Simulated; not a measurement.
# GdB2Co2, PBE +U: a self-consistent calculation at fixed positions

Program: an electronic-structure code (development build), plane waves with its own PAW datasets. The cell matches entry 1510993 of the Crystallography Open Database, at 0.991 times its volume per atom.

## Input

Lengths are in Å, energies in eV and positions fractional. Keys for the starting density, mixing and convergence are left out.

```yaml
crystal:
  lattice:
    - [-1.78081434, 1.78081434, 4.75481915]
    - [1.78081434, -1.78081434, 4.75481915]
    - [1.78081434, 1.78081434, -4.75481915]
  atoms:
    - { symbol: Gd, position: [0.0, 0.0, 0.0] }
    - { symbol: B, position: [0.375, 0.375, 0.0] }
    - { symbol: B, position: [0.625, 0.625, 0.0] }
    - { symbol: Co, position: [0.75, 0.25, 0.5] }
    - { symbol: Co, position: [0.25, 0.75, 0.5] }
kpoints:
  mp_grid: { grid: [5, 5, 7], shift: [0.0, 0.0, 0.0] }
magnetization:
  spin_polarized: true
scf:
  occupations: { method: fermi_dirac, width: 0.0806 }
hamiltonian:
  pseudopotentials: { kind: paw }
  xc: pbe
  hubbard:
    projectors: all-electron-ortho-atomic
    sites: [{ species: Gd, l: f, u_eff: 7.49 }]
basis:
  ecutwfc: 420
```

## Result

- Free energy: -19898.3105 eV per cell, -3979.6621 eV per atom (its zero depends on the PAW datasets)
- Energy extrapolated to zero smearing: -19898.2795 eV per cell
- Valence electrons: 58
- k-points at the start of the run: 54
- Spin: collinear
- Total spin moment of the cell: about 7.1 μB

Electrons near each atom are the smooth valence density's integral over a sphere (radii in Å: Gd 1.40, B 1.15, Co 1.39). The spheres may overlap, only waves up to 11 Å⁻¹ are summed, and the values aren't ionic charges. The spin moments are the program's own, from other spheres that don't overlap.

| Atom | Electrons | Spin moment, μB |
|---|---|---|
| Gd 1 | 15.78 | 7.03 |
| B 2 | 2.81 | -0.01 |
| B 3 | 2.81 | -0.01 |
| Co 4 | 17.19 | -0.06 |
| Co 5 | 17.19 | -0.06 |

Eigenvalues of the Hubbard occupation matrices (spin up; spin down):

- Gd 1 4f: 1.00 1.00 1.00 1.00 1.00 1.00 1.00; 0.00 0.00 0.00 0.00 0.00 0.00 0.01

Long-wave Fourier components of the smooth valence density, as its integral over the cell times exp(-iG·r), in electrons:

| h k l | d, Å | Re | Im |
|---|---|---|---|
| 1 1 -1 | 4.755 | -15.9 | 0.00 |
| 0 1 0 | 3.335 | 9.09 | 0.00 |
| 0 1 -1 | 3.335 | 9.09 | 0.00 |
| 1 0 0 | 3.335 | 9.09 | 0.00 |
| 1 0 -1 | 3.335 | 9.09 | 0.00 |
| 0 0 1 | 2.518 | -12.0 | 0.00 |
| 1 -1 0 | 2.518 | -12.0 | 0.00 |
| 2 2 -2 | 2.377 | 28.2 | 0.00 |
| 1 2 -2 | 2.368 | 9.35 | 0.00 |
| 1 2 -1 | 2.368 | 9.35 | 0.00 |
| 2 1 -2 | 2.368 | 9.35 | 0.00 |
| 2 1 -1 | 2.368 | 9.35 | 0.00 |
| 2 0 -1 | 2.225 | 28.3 | 0.00 |
| 0 2 -1 | 2.225 | 28.3 | 0.00 |

This state isn't known to be the ground state.
